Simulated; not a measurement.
# Te10Hf2, a composed functional: a self-consistent calculation at fixed positions

Program: an electronic-structure code (development build), plane waves with its own PAW datasets. The cell is strained, with displaced atoms. It was generated, and needn't be a real material.

## Input

Lengths are in Å, energies in eV and positions fractional. Keys for the starting density, mixing and convergence are left out.

```yaml
crystal:
  lattice:
    - [4.038621, 0.017177, -0.037415]
    - [1.987994, -7.414279, -0.012392]
    - [0.129258, 0.011967, -13.744412]
  atoms:
    - { symbol: Te, position: [0.664174, 0.66486, 0.739439] }
    - { symbol: Te, position: [0.342635, 0.339405, 0.252625] }
    - { symbol: Te, position: [0.236241, 0.58574, 0.560802] }
    - { symbol: Te, position: [0.841454, 0.416319, 0.062986] }
    - { symbol: Te, position: [0.777874, 0.417769, 0.43407] }
    - { symbol: Te, position: [0.220389, 0.563549, 0.94786] }
    - { symbol: Hf, position: [0.358662, 0.33703, 0.75954] }
    - { symbol: Hf, position: [0.719356, 0.601559, 0.252139] }
    - { symbol: Te, position: [0.916502, 0.153684, 0.866774] }
    - { symbol: Te, position: [0.060302, 0.838833, 0.351516] }
    - { symbol: Te, position: [0.060527, 0.861474, 0.140692] }
    - { symbol: Te, position: [0.916111, 0.139184, 0.661651] }
kpoints:
  mp_grid: { grid: [5, 3, 2], shift: [0.0, 0.0, 0.0] }
magnetization:
  spin_polarized: false
scf:
  occupations: { method: gaussian, width: 0.063 }
  lower_state_search: "off"
hamiltonian:
  pseudopotentials: { kind: paw }
  xc: { exchange: { b88: 0.54, pbe: 0.46 }, correlation: pbesol }
basis:
  ecutwfc: 420
```

## Result

- Free energy: -101527.2810 eV per cell, -8460.6067 eV per atom (its zero depends on the PAW datasets)
- Energy extrapolated to zero smearing: -101527.2809 eV per cell
- Valence electrons: 212
- k-points at the start of the run: 16
- Spin: not polarised

Electrons near each atom are the smooth valence density's integral over a sphere (radii in Å: Te 1.40, Hf 1.40). The spheres may overlap, only waves up to 11 Å⁻¹ are summed, and the values aren't ionic charges.

| Atom | Electrons |
|---|---|
| Te 1 | 14.05 |
| Te 2 | 14.20 |
| Te 3 | 14.01 |
| Te 4 | 14.14 |
| Te 5 | 14.10 |
| Te 6 | 14.12 |
| Hf 7 | 23.93 |
| Hf 8 | 23.96 |
| Te 9 | 14.17 |
| Te 10 | 14.09 |
| Te 11 | 14.04 |
| Te 12 | 14.18 |

Long-wave Fourier components of the smooth valence density, as its integral over the cell times exp(-iG·r), in electrons:

| h k l | d, Å | Re | Im |
|---|---|---|---|
| 0 0 1 | 13.743 | 3.10 | -1.30 |
| 0 1 0 | 7.423 | -62.9 | -6.93 |
| 0 0 2 | 6.871 | -49.2 | 2.32 |
| 0 1 -1 | 6.535 | -34.7 | -14.4 |
| 0 1 1 | 6.527 | 36.6 | 2.55 |
| 0 1 -2 | 5.046 | -4.55 | 8.59 |
| 0 1 2 | 5.038 | 7.92 | 2.85 |
| 0 0 3 | 4.581 | 5.52 | -2.64 |
| 1 0 0 | 3.905 | 23.4 | 5.65 |
| 0 1 -3 | 3.901 | 14.0 | 11.4 |
| 0 1 3 | 3.896 | -16.6 | -1.30 |
| 1 1 0 | 3.888 | 25.2 | 3.75 |
| 1 0 1 | 3.775 | 22.4 | -13.9 |
| 1 1 1 | 3.759 | -19.9 | 4.57 |

This state isn't known to be the ground state.
